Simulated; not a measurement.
# SbP2N8Cs, r2SCAN with spin-orbit coupling: a self-consistent calculation at fixed positions

Program: an electronic-structure code (development build), plane waves with its own PAW datasets. The cell is a known structure type with other elements put in, then strained and with its atoms displaced. It was generated, and needn't be a real material.

## Input

Lengths are in Å, energies in eV and positions fractional. Keys for the starting density, mixing and convergence are left out.

```yaml
crystal:
  lattice:
    - [4.783762, -0.008343, -0.011278]
    - [-2.399106, 4.133345, 0.011025]
    - [-0.021567, 0.011892, 9.137611]
  atoms:
    - { symbol: Sb, position: [0.993805, 0.996982, 0.505958] }
    - { symbol: P, position: [0.337637, 0.678202, 0.685776] }
    - { symbol: P, position: [0.65487, 0.33296, 0.307507] }
    - { symbol: "N", position: [0.328094, 0.668156, 0.844426] }
    - { symbol: "N", position: [0.659229, 0.325738, 0.148353] }
    - { symbol: "N", position: [0.356133, 0.047936, 0.382567] }
    - { symbol: "N", position: [0.934588, 0.28139, 0.362752] }
    - { symbol: "N", position: [0.690883, 0.630041, 0.391867] }
    - { symbol: "N", position: [0.651325, 0.945865, 0.628378] }
    - { symbol: "N", position: [0.057939, 0.706312, 0.619787] }
    - { symbol: "N", position: [0.277497, 0.325527, 0.625189] }
    - { symbol: Cs, position: [0.995652, 0.989358, 0.00158] }
kpoints:
  mp_grid: { grid: [4, 4, 2], shift: [0.0, 0.5, 0.0] }
magnetization:
  noncollinear: true
  spin_orbit: true
scf:
  occupations: { method: fermi_dirac }
hamiltonian:
  pseudopotentials: { kind: paw_fr }
  xc: r2scan
basis:
  ecutwfc: 500
```

## Result

- Free energy: -16741.9372 eV per cell, -1395.1614 eV per atom (its zero depends on the PAW datasets)
- Energy extrapolated to zero smearing: -16741.7880 eV per cell
- Valence electrons: 74
- k-points at the start of the run: 16
- Spin: spinor wavefunctions, with every site's spin moment under 0.01 μB

Electrons near each atom are the smooth valence density's integral over a sphere (radii in Å: Sb 1.40, P 1.39, N 1.02, Cs 1.40). The spheres may overlap, only waves up to 11 Å⁻¹ are summed, and the values aren't ionic charges.

| Atom | Electrons |
|---|---|
| Sb 1 | 14.75 |
| P 2 | 9.32 |
| P 3 | 9.34 |
| N 4 | 5.01 |
| N 5 | 5.02 |
| N 6 | 5.08 |
| N 7 | 5.05 |
| N 8 | 5.14 |
| N 9 | 5.26 |
| N 10 | 5.22 |
| N 11 | 5.09 |
| Cs 12 | 6.70 |

Long-wave Fourier components of the smooth valence density, as its integral over the cell times exp(-iG·r), in electrons:

| h k l | d, Å | Re | Im |
|---|---|---|---|
| 0 0 1 | 9.137 | -24.4 | 0.78 |
| 0 0 2 | 4.569 | 10.3 | -1.48 |
| 1 -1 0 | 4.146 | 8.92 | -0.36 |
| 1 0 0 | 4.133 | 8.86 | 0.42 |
| 0 1 0 | 4.129 | 10.3 | -0.03 |
| 1 -1 -1 | 3.783 | 3.88 | -0.54 |
| 1 0 -1 | 3.770 | -19.3 | -1.00 |
| 1 -1 1 | 3.768 | -19.6 | 0.62 |
| 0 1 1 | 3.767 | -20.5 | 0.51 |
| 1 0 1 | 3.762 | 4.82 | 0.60 |
| 0 1 -1 | 3.759 | 4.65 | -1.08 |
| 1 -1 -2 | 3.078 | 15.6 | -0.46 |
| 1 0 -2 | 3.069 | 13.7 | 1.99 |
| 0 1 2 | 3.067 | 13.5 | 0.04 |

A later search on this cell and these settings reached a state 45 meV per atom lower, so the state above isn't the ground state.
